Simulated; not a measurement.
# O3PbTi, PBE with spin-orbit coupling: a self-consistent calculation at fixed positions

Program: an electronic-structure code (development build), plane waves with its own PAW datasets. The cell is strained, with displaced atoms. It was generated, and needn't be a real material.

## Input

Lengths are in Å, energies in eV and positions fractional. Keys for the starting density, mixing and convergence are left out.

```yaml
crystal:
  lattice:
    - [3.99687706, -0.0083958, -0.00417059]
    - [-0.0083958, 4.0083189, -0.04886763]
    - [-0.00441726, -0.05175795, 4.20612787]
  atoms:
    - { symbol: O, position: [0.4861699, 0.00575498, 0.60245876] }
    - { symbol: O, position: [0.00333371, 0.50110372, 0.60872317] }
    - { symbol: O, position: [0.50247472, 0.50369753, 0.13367861] }
    - { symbol: Pb, position: [0.00480604, 0.00633162, 0.00567099] }
    - { symbol: Ti, position: [0.50210163, 0.5169777, 0.53253233] }
kpoints:
  mp_grid: { grid: [5, 5, 4], shift: [0.5, 0.0, 0.0] }
magnetization:
  noncollinear: true
  spin_orbit: true
scf:
  occupations: { method: gaussian, width: 0.0876 }
hamiltonian:
  pseudopotentials: { kind: paw_fr }
  xc: pbe
basis:
  ecutwfc: 420
```

## Result

- Free energy: -16150.7386 eV per cell, -3230.1477 eV per atom (its zero depends on the PAW datasets)
- Energy extrapolated to zero smearing: -16150.7386 eV per cell
- Valence electrons: 44
- k-points at the start of the run: 51
- Spin: spinor wavefunctions, with every site's spin moment under 0.01 μB

Electrons near each atom are the smooth valence density's integral over a sphere (radii in Å: O 0.95, Pb 1.40, Ti 1.40). The spheres may overlap, only waves up to 11 Å⁻¹ are summed, and the values aren't ionic charges.

| Atom | Electrons |
|---|---|
| O 1 | 5.65 |
| O 2 | 5.65 |
| O 3 | 5.73 |
| Pb 4 | 11.79 |
| Ti 5 | 12.11 |

Long-wave Fourier components of the smooth valence density, as the integral over the cell of the density times exp(-iG·r), in electrons:

| h k l | d, Å | Re | Im |
|---|---|---|---|
| 0 0 1 | 4.205 | -3.77 | 3.97 |
| 0 1 0 | 4.007 | -4.30 | 0.52 |
| 1 0 0 | 3.997 | -4.32 | -0.65 |
| 0 1 -1 | 2.937 | 11.1 | -2.35 |
| 1 0 -1 | 2.900 | 10.9 | -1.63 |
| 1 0 1 | 2.894 | 11.5 | 1.88 |
| 0 1 1 | 2.866 | 10.8 | 0.62 |
| 1 -1 0 | 2.836 | 9.52 | 0.28 |
| 1 1 0 | 2.824 | 9.42 | -1.58 |
| 1 -1 1 | 2.369 | 8.37 | -6.55 |
| 1 1 -1 | 2.365 | 8.14 | 6.69 |
| 1 -1 -1 | 2.334 | 7.90 | 6.17 |
| 1 1 1 | 2.324 | 8.09 | -6.02 |
| 0 0 2 | 2.103 | 10.5 | -11.9 |

This state isn't known to be the ground state.
